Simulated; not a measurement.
# S2, PBEsol: a self-consistent calculation at fixed positions

Program: an electronic-structure code (development build), plane waves with its own PAW datasets. The system is an isolated atom, molecule or cluster in a periodic box.

## Input

Lengths are in Å, energies in eV and positions fractional. Keys for the starting density, mixing and convergence are left out.

```yaml
crystal:
  lattice:
    - [10.911046, 0.0, 0.0]
    - [0.0, 10.113831, 0.0]
    - [0.0, 0.0, 14.274075]
  atoms:
    - { symbol: S, position: [0.193909, 0.067298, 0.578921] }
    - { symbol: S, position: [0.221304, 0.065927, 0.402247] }
kpoints:
  mp_grid: { grid: [1, 1, 1], shift: [0.0, 0.0, 0.0] }
magnetization:
  spin_polarized: false
scf:
  occupations: { method: fermi_dirac, width: 0.028 }
  lower_state_search: "off"
hamiltonian:
  pseudopotentials: { kind: paw }
  xc: pbesol
basis:
  ecutwfc: 420
```

## Result

- Free energy: -1765.4307 eV per cell, -882.7153 eV per atom (its zero depends on the PAW datasets)
- Energy extrapolated to zero smearing: -1765.3919 eV per cell
- Valence electrons: 12
- k-points at the start of the run: 1
- Spin: not polarised

Electrons near each atom are the smooth valence density's integral over a sphere (radii in Å: S 1.32). The spheres may overlap, only waves up to 11 Å⁻¹ are summed, and the values aren't ionic charges.

| Atom | Electrons |
|---|---|
| S 1 | 4.75 |
| S 2 | 4.75 |

Long-wave Fourier components of the smooth valence density, as its integral over the cell times exp(-iG·r), in electrons:

| h k l | d, Å | Re | Im |
|---|---|---|---|
| 0 0 1 | 14.274 | -9.84 | -0.58 |
| 1 0 0 | 10.911 | 2.93 | -10.7 |
| 0 1 0 | 10.114 | 10.1 | -4.49 |
| 1 0 1 | 8.669 | -3.07 | 9.11 |
| 1 0 -1 | 8.669 | -1.78 | 8.49 |
| 0 1 1 | 8.252 | -8.47 | 3.18 |
| 0 1 -1 | 8.252 | -8.08 | 4.18 |
| 1 1 0 | 7.417 | -1.55 | -10.1 |
| 1 -1 0 | 7.417 | 6.48 | -7.94 |
| 0 0 2 | 7.137 | 4.66 | 0.55 |
| 1 1 1 | 6.582 | 0.82 | 8.79 |
| 1 1 -1 | 6.582 | 1.68 | 7.84 |
| 1 -1 1 | 6.582 | -6.01 | 6.53 |
| 1 -1 -1 | 6.582 | -4.66 | 6.46 |

This state isn't known to be the ground state.
